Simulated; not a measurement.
# Y2Ge4Rh4, a composed functional: a self-consistent calculation at fixed positions

Program: an electronic-structure code (development build), plane waves with its own PAW datasets. The cell is a slab in vacuum. It was generated, and needn't be a real material.

## Input

Lengths are in Å, energies in eV and positions fractional. Keys for the starting density, mixing and convergence are left out.

```yaml
crystal:
  lattice:
    - [4.082139, 0.0, 0.0]
    - [-1.935512, 5.459462, 0.0]
    - [0.0, 0.0, 23.74820896]
  atoms:
    - { symbol: "Y", position: [0.07011, 0.135869, 0.41728653] }
    - { symbol: "Y", position: [0.227183, 0.43616, 0.58178833] }
    - { symbol: Ge, position: [0.73554, 0.485535, 0.47824987] }
    - { symbol: Ge, position: [0.886608, 0.779958, 0.64207827] }
    - { symbol: Ge, position: [0.410053, 0.778101, 0.35792173] }
    - { symbol: Ge, position: [0.522129, 0.06673, 0.52219438] }
    - { symbol: Rh, position: [0.776941, 0.570292, 0.37987879], spin: 1.0 }
    - { symbol: Rh, position: [0.940248, 0.865986, 0.54136355], spin: 1.0 }
    - { symbol: Rh, position: [0.35301, 0.709533, 0.45742917], spin: 1.0 }
    - { symbol: Rh, position: [0.498555, 0.011745, 0.6202958], spin: 1.0 }
kpoints:
  mp_grid: { grid: [5, 4, 1], shift: [0.5, 0.5, 0.0] }
magnetization:
  spin_polarized: true
scf:
  occupations: { method: cold, width: 0.017 }
hamiltonian:
  pseudopotentials: { kind: paw }
  xc: { exchange: { rpw86: 0.12, rpbe: 0.88 }, correlation: pbe }
efield:
  axis: 3
  dipole_correction: true
  amplitude: 0.076
basis:
  ecutwfc: 420
```

## Result

- Free energy: -50596.7420 eV per cell, -5059.6742 eV per atom (its zero depends on the PAW datasets)
- Energy extrapolated to zero smearing: -50596.7420 eV per cell
- Valence electrons: 146
- k-points at the start of the run: 10
- Spin: collinear, with every site's spin moment under 0.01 μB

Electrons near each atom are the smooth valence density's integral over a sphere (radii in Å: Y 1.40, Ge 1.40, Rh 1.40). The spheres may overlap, only waves up to 11 Å⁻¹ are summed, and the values aren't ionic charges.

| Atom | Electrons |
|---|---|
| Y 1 | 8.80 |
| Y 2 | 8.79 |
| Ge 3 | 13.43 |
| Ge 4 | 13.03 |
| Ge 5 | 13.18 |
| Ge 6 | 13.57 |
| Rh 7 | 16.40 |
| Rh 8 | 16.54 |
| Rh 9 | 16.53 |
| Rh 10 | 16.32 |

Long-wave Fourier components of the smooth valence density, as its integral over the cell times exp(-iG·r), in electrons:

| h k l | d, Å | Re | Im |
|---|---|---|---|
| 0 0 1 | 23.748 | -121 | -0.14 |
| 0 0 2 | 11.874 | 61.3 | 0.21 |
| 0 0 3 | 7.916 | -2.98 | -0.18 |
| 0 0 4 | 5.937 | -24.6 | 0.06 |
| 0 1 0 | 5.460 | 8.68 | 38.8 |
| 0 1 1 | 5.321 | -1.68 | -9.35 |
| 0 1 -1 | 5.321 | -11.7 | -48.0 |
| 0 1 2 | 4.960 | -5.27 | -23.2 |
| 0 1 -2 | 4.960 | 9.61 | 35.1 |
| 0 0 5 | 4.750 | 16.4 | 0.13 |
| 0 1 3 | 4.494 | 8.02 | 38.6 |
| 0 1 -3 | 4.494 | -4.85 | -13.6 |
| 0 1 4 | 4.019 | -5.37 | -29.4 |
| 0 1 -4 | 4.019 | 1.02 | 0.31 |

This state isn't known to be the ground state.
